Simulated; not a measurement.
# Sc2P2Se2, a composed functional: a self-consistent calculation at fixed positions

Program: an electronic-structure code (development build), plane waves with its own PAW datasets. The cell is a known structure type with other elements put in, at an estimated volume. It was generated, and needn't be a real material.

## Input

Lengths are in Å, energies in eV and positions fractional. Keys for the starting density, mixing and convergence are left out.

```yaml
crystal:
  lattice:
    - [0.0, 0.0, 4.92993]
    - [3.587111, 0.0, 0.0]
    - [1.793555, 6.197626, -2.464965]
  atoms:
    - { symbol: Sc, position: [0.6232, 0.8768, 0.2464] }
    - { symbol: Sc, position: [0.3768, 0.1232, 0.7536] }
    - { symbol: P, position: [0.235, 0.5, 0.0] }
    - { symbol: P, position: [0.765, 0.5, 0.0] }
    - { symbol: Se, position: [0.212, 0.788, 0.424] }
    - { symbol: Se, position: [0.788, 0.212, 0.576] }
kpoints:
  mp_grid: { grid: [4, 5, 3], shift: [0.5, 0.5, 0.5] }
magnetization:
  spin_polarized: false
scf:
  occupations: { method: fermi_dirac, width: 0.0391 }
  lower_state_search: "off"
hamiltonian:
  pseudopotentials: { kind: paw }
  xc: { exchange: r2scan, correlation: pbe }
basis:
  ecutwfc: 500
```

## Result

- Free energy: -16761.3268 eV per cell, -2793.5545 eV per atom (its zero depends on the PAW datasets)
- Energy extrapolated to zero smearing: -16761.3125 eV per cell
- Valence electrons: 64
- k-points at the start of the run: 30
- Spin: not polarised

Electrons near each atom are the smooth valence density's integral over a sphere (radii in Å: Sc 1.40, P 1.39, Se 1.40). The spheres may overlap, only waves up to 11 Å⁻¹ are summed, and the values aren't ionic charges.

| Atom | Electrons |
|---|---|
| Sc 1 | 9.68 |
| Sc 2 | 9.68 |
| P 3 | 4.61 |
| P 4 | 4.61 |
| Se 5 | 15.16 |
| Se 6 | 15.16 |

Long-wave Fourier components of the smooth valence density, as its integral over the cell times exp(-iG·r), in electrons:

| h k l | d, Å | Re | Im |
|---|---|---|---|
| 0 0 1 | 6.198 | -17.4 | 0.00 |
| 1 0 0 | 4.581 | -5.00 | 0.00 |
| 1 0 -1 | 4.581 | -5.00 | 0.00 |
| 0 1 0 | 3.446 | 11.1 | 0.00 |
| 0 1 1 | 3.446 | 11.1 | 0.00 |
| 1 0 1 | 3.167 | -5.56 | 0.00 |
| 1 0 -2 | 3.167 | -5.56 | 0.00 |
| 0 0 2 | 3.099 | 3.64 | 0.00 |
| 1 1 0 | 2.901 | 8.93 | 0.00 |
| 1 -1 -1 | 2.901 | 8.92 | 0.00 |
| 0 1 2 | 2.709 | -23.8 | 0.00 |
| 0 1 -1 | 2.709 | -23.8 | 0.00 |
| 1 1 1 | 2.627 | -18.1 | 0.00 |
| 1 1 -1 | 2.627 | -18.1 | 0.00 |

This state isn't known to be the ground state.
